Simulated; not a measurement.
# P4Ge4Pt4, LDA with spin-orbit coupling: a self-consistent calculation at fixed positions

Program: an electronic-structure code (development build), plane waves with its own PAW datasets. The cell is a known structure type with other elements put in, at an estimated volume. It was generated, and needn't be a real material.

## Input

Lengths are in Å, energies in eV and positions fractional. Keys for the starting density, mixing and convergence are left out.

```yaml
crystal:
  lattice:
    - [6.643576, 0.0, 0.0]
    - [0.0, 4.138232, 0.0]
    - [0.0, 0.0, 7.174264]
  atoms:
    - { symbol: P, position: [0.005, 0.25, 0.703] }
    - { symbol: P, position: [0.495, 0.75, 0.203] }
    - { symbol: P, position: [0.505, 0.25, 0.797] }
    - { symbol: P, position: [0.995, 0.75, 0.297] }
    - { symbol: Ge, position: [0.327, 0.25, 0.422] }
    - { symbol: Ge, position: [0.173, 0.75, 0.922] }
    - { symbol: Ge, position: [0.827, 0.25, 0.078] }
    - { symbol: Ge, position: [0.673, 0.75, 0.578] }
    - { symbol: Pt, position: [0.182, 0.25, 0.084] }
    - { symbol: Pt, position: [0.318, 0.75, 0.584] }
    - { symbol: Pt, position: [0.682, 0.25, 0.416] }
    - { symbol: Pt, position: [0.818, 0.75, 0.916] }
kpoints:
  mp_grid: { grid: [3, 4, 3], shift: [0.5, 0.0, 0.5] }
magnetization:
  noncollinear: true
  spin_orbit: true
scf:
  occupations: { method: gaussian, width: 0.0381 }
hamiltonian:
  pseudopotentials: { kind: paw_fr }
  xc: lda
basis:
  ecutwfc: 420
```

## Result

- Free energy: -68876.2490 eV per cell, -5739.6874 eV per atom (its zero depends on the PAW datasets)
- Energy extrapolated to zero smearing: -68876.2457 eV per cell
- Valence electrons: 148
- k-points at the start of the run: 12
- Spin: spinor wavefunctions, with every site's spin moment under 0.01 μB

Electrons near each atom are the smooth valence density's integral over a sphere (radii in Å: P 1.39, Ge 1.40, Pt 1.40). The spheres may overlap, only waves up to 11 Å⁻¹ are summed, and the values aren't ionic charges.

| Atom | Electrons |
|---|---|
| P 1 | 4.10 |
| P 2 | 4.10 |
| P 3 | 4.10 |
| P 4 | 4.10 |
| Ge 5 | 13.49 |
| Ge 6 | 13.49 |
| Ge 7 | 13.49 |
| Ge 8 | 13.49 |
| Pt 9 | 17.23 |
| Pt 10 | 17.23 |
| Pt 11 | 17.23 |
| Pt 12 | 17.23 |

Long-wave Fourier components of the smooth valence density, as its integral over the cell times exp(-iG·r), in electrons:

| h k l | d, Å | Re | Im |
|---|---|---|---|
| 1 0 1 | 4.875 | 36.6 | 0.00 |
| 1 0 -1 | 4.875 | 36.6 | 0.00 |
| 0 0 2 | 3.587 | 40.3 | 0.00 |
| 0 1 1 | 3.585 | -36.1 | 0.00 |
| 0 1 -1 | 3.585 | 36.1 | 0.00 |
| 2 0 0 | 3.322 | -45.8 | 0.00 |
| 1 0 2 | 3.156 | -6.83 | 0.00 |
| 1 0 -2 | 3.156 | 6.83 | 0.00 |
| 1 1 1 | 3.155 | -4.61 | 0.00 |
| 1 1 -1 | 3.155 | -4.61 | 0.00 |
| 1 -1 1 | 3.155 | 4.61 | 0.00 |
| 1 -1 -1 | 3.155 | 4.61 | 0.00 |
| 2 0 1 | 3.014 | -1.15 | 0.00 |
| 2 0 -1 | 3.014 | 1.15 | 0.00 |

This state isn't known to be the ground state.
